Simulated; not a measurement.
# O4Ag2Ni2, PBE: a self-consistent calculation at fixed positions

Program: an electronic-structure code (development build), plane waves with its own PAW datasets. The cell is a known structure type with other elements put in, at an estimated volume. It was generated, and needn't be a real material.

## Input

Lengths are in Å, energies in eV and positions fractional. Keys for the starting density, mixing and convergence are left out.

```yaml
crystal:
  lattice:
    - [2.9284672, 0.0, 0.0]
    - [-1.4642336, 2.53613059, 0.0]
    - [0.0, 0.0, 11.95235118]
  atoms:
    - { symbol: O, position: [0.3333, 0.6667, 0.0804] }
    - { symbol: O, position: [0.6666, 0.3333, 0.5804] }
    - { symbol: O, position: [0.3333, 0.6667, 0.4196] }
    - { symbol: O, position: [0.6667, 0.3334, 0.9196] }
    - { symbol: Ag, position: [0.3333, 0.6667, 0.25] }
    - { symbol: Ag, position: [0.6666, 0.3333, 0.75] }
    - { symbol: Ni, position: [0.0, 0.0, 0.0], spin: 2, spin_axis: [0.055, 0.15899, -0.98575] }
    - { symbol: Ni, position: [0.0, 0.0, 0.5], spin: 2, spin_axis: [-0.39715, -0.10863, -0.9113] }
kpoints:
  mp_grid: { grid: [7, 7, 2], shift: [0.0, 0.0, 0.0] }
magnetization:
  noncollinear: true
  spin_orbit: false
scf:
  occupations: { method: fermi_dirac }
hamiltonian:
  pseudopotentials: { kind: paw }
  xc: pbe
basis:
  ecutwfc: 420
```

## Result

- Free energy: -29124.9071 eV per cell, -3640.6134 eV per atom (its zero depends on the PAW datasets)
- Energy extrapolated to zero smearing: -29124.8345 eV per cell
- Valence electrons: 98
- k-points at the start of the run: 50
- Spin: spinor wavefunctions
- Total spin moment of the cell: about (0.0, 0.0, 0.0) μB

Electrons near each atom are the smooth valence density's integral over a sphere (radii in Å: O 0.95, Ag 1.40, Ni 1.38). The spheres may overlap, only waves up to 11 Å⁻¹ are summed, and the values aren't ionic charges. The spin moments are the program's own, under a smooth weight round each atom that overlaps its neighbours', so an atom can show some of a neighbour's spin and they needn't add up to the total.

| Atom | Electrons | Spin moment (x, y, z), μB |
|---|---|---|
| O 1 | 5.67 | 0.13, 0.08, -0.02 |
| O 2 | 5.67 | -0.13, -0.08, 0.02 |
| O 3 | 5.67 | -0.13, -0.08, 0.02 |
| O 4 | 5.67 | 0.13, 0.08, -0.02 |
| Ag 5 | 18.25 | 0.00, 0.00, 0.00 |
| Ag 6 | 18.25 | 0.00, 0.00, 0.00 |
| Ni 7 | 18.49 | 0.62, 0.37, -0.11 |
| Ni 8 | 18.49 | -0.62, -0.37, 0.10 |

Long-wave Fourier components of the smooth valence density, as its integral over the cell times exp(-iG·r), in electrons:

| h k l | d, Å | Re | Im |
|---|---|---|---|
| 0 0 2 | 5.976 | 11.0 | 0.00 |
| 0 0 4 | 2.988 | 44.4 | 0.00 |
| 0 1 0 | 2.536 | 5.96 | 0.00 |
| 1 0 0 | 2.536 | 5.95 | 0.00 |
| 1 -1 0 | 2.536 | 5.95 | -0.01 |
| 0 1 1 | 2.481 | 24.9 | 0.00 |
| 0 1 -1 | 2.481 | -24.9 | 0.00 |
| 1 0 1 | 2.481 | -24.9 | -0.01 |
| 1 0 -1 | 2.481 | 24.9 | 0.01 |
| 1 -1 1 | 2.481 | 24.9 | 0.01 |
| 1 -1 -1 | 2.481 | -24.9 | -0.01 |
| 0 1 2 | 2.335 | 29.7 | 0.00 |
| 0 1 -2 | 2.335 | 29.7 | 0.00 |
| 1 0 2 | 2.335 | 29.7 | 0.00 |

This state isn't known to be the ground state.
